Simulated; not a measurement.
# Na2Ti2F6, PBE +U: a self-consistent calculation at fixed positions

Program: an electronic-structure code (development build), plane waves with its own PAW datasets. The cell is a known structure type with other elements put in, at an estimated volume. It was generated, and needn't be a real material.

## Input

Lengths are in Å, energies in eV and positions fractional. Keys for the starting density, mixing and convergence are left out.

```yaml
crystal:
  lattice:
    - [3.212719, 0.0, 0.0]
    - [1.606359, -5.226322, 0.0]
    - [0.0, 0.0, -7.636982]
  atoms:
    - { symbol: Na, position: [0.7457, 0.5086, 0.75] }
    - { symbol: Na, position: [0.2543, 0.4914, 0.25] }
    - { symbol: Ti, position: [0.0, 0.0, 0.0] }
    - { symbol: Ti, position: [0.0, 0.0, 0.5] }
    - { symbol: F, position: [0.0842, 0.8316, 0.75] }
    - { symbol: F, position: [0.9158, 0.1684, 0.25] }
    - { symbol: F, position: [0.6278, 0.7444, 0.0563] }
    - { symbol: F, position: [0.3722, 0.2556, 0.5563] }
    - { symbol: F, position: [0.3722, 0.2556, 0.9437] }
    - { symbol: F, position: [0.6278, 0.7444, 0.4437] }
kpoints:
  mp_grid: { grid: [6, 4, 3], shift: [0.5, 0.0, 0.0] }
magnetization:
  spin_polarized: false
scf:
  occupations: { method: fermi_dirac }
  lower_state_search: "off"
hamiltonian:
  pseudopotentials: { kind: paw }
  xc: pbe
  hubbard:
    projectors: all-electron-ortho-atomic
    sites: [{ species: Ti, l: d, u: 4.75, j: 0.84 }]
basis:
  ecutwfc: 420
```

## Result

- Free energy: -12825.9980 eV per cell, -1282.5998 eV per atom (its zero depends on the PAW datasets)
- Energy extrapolated to zero smearing: -12825.9747 eV per cell
- Valence electrons: 84
- k-points at the start of the run: 24
- Spin: not polarised

Electrons near each atom are the smooth valence density's integral over a sphere (radii in Å: Na 1.40, Ti 1.40, F 0.96). The spheres may overlap, only waves up to 11 Å⁻¹ are summed, and the values aren't ionic charges.

| Atom | Electrons |
|---|---|
| Na 1 | 8.29 |
| Na 2 | 8.29 |
| Ti 3 | 11.01 |
| Ti 4 | 11.01 |
| F 5 | 6.76 |
| F 6 | 6.76 |
| F 7 | 6.73 |
| F 8 | 6.73 |
| F 9 | 6.73 |
| F 10 | 6.73 |

Eigenvalues of the Hubbard occupation matrices (for one spin):

- Ti 3 3d: 0.05 0.06 0.10 0.12 0.94
- Ti 4 3d: 0.05 0.06 0.10 0.12 0.94

Long-wave Fourier components of the smooth valence density, as its integral over the cell times exp(-iG·r), in electrons:

| h k l | d, Å | Re | Im |
|---|---|---|---|
| 0 1 0 | 5.226 | 9.33 | 0.00 |
| 0 1 1 | 4.313 | -2.77 | 0.00 |
| 0 1 -1 | 4.313 | 2.77 | 0.00 |
| 0 0 2 | 3.818 | 8.84 | 0.00 |
| 0 1 2 | 3.083 | 22.3 | 0.00 |
| 0 1 -2 | 3.083 | 22.3 | 0.00 |
| 1 0 0 | 3.071 | 8.77 | 0.00 |
| 1 1 0 | 3.071 | 8.77 | 0.00 |
| 1 0 1 | 2.849 | -2.45 | 0.00 |
| 1 0 -1 | 2.849 | 2.45 | 0.00 |
| 1 1 1 | 2.849 | 2.45 | 0.00 |
| 1 1 -1 | 2.849 | -2.45 | 0.00 |
| 0 2 0 | 2.613 | -0.07 | 0.00 |
| 0 2 1 | 2.472 | -7.10 | 0.00 |

This state isn't known to be the ground state.
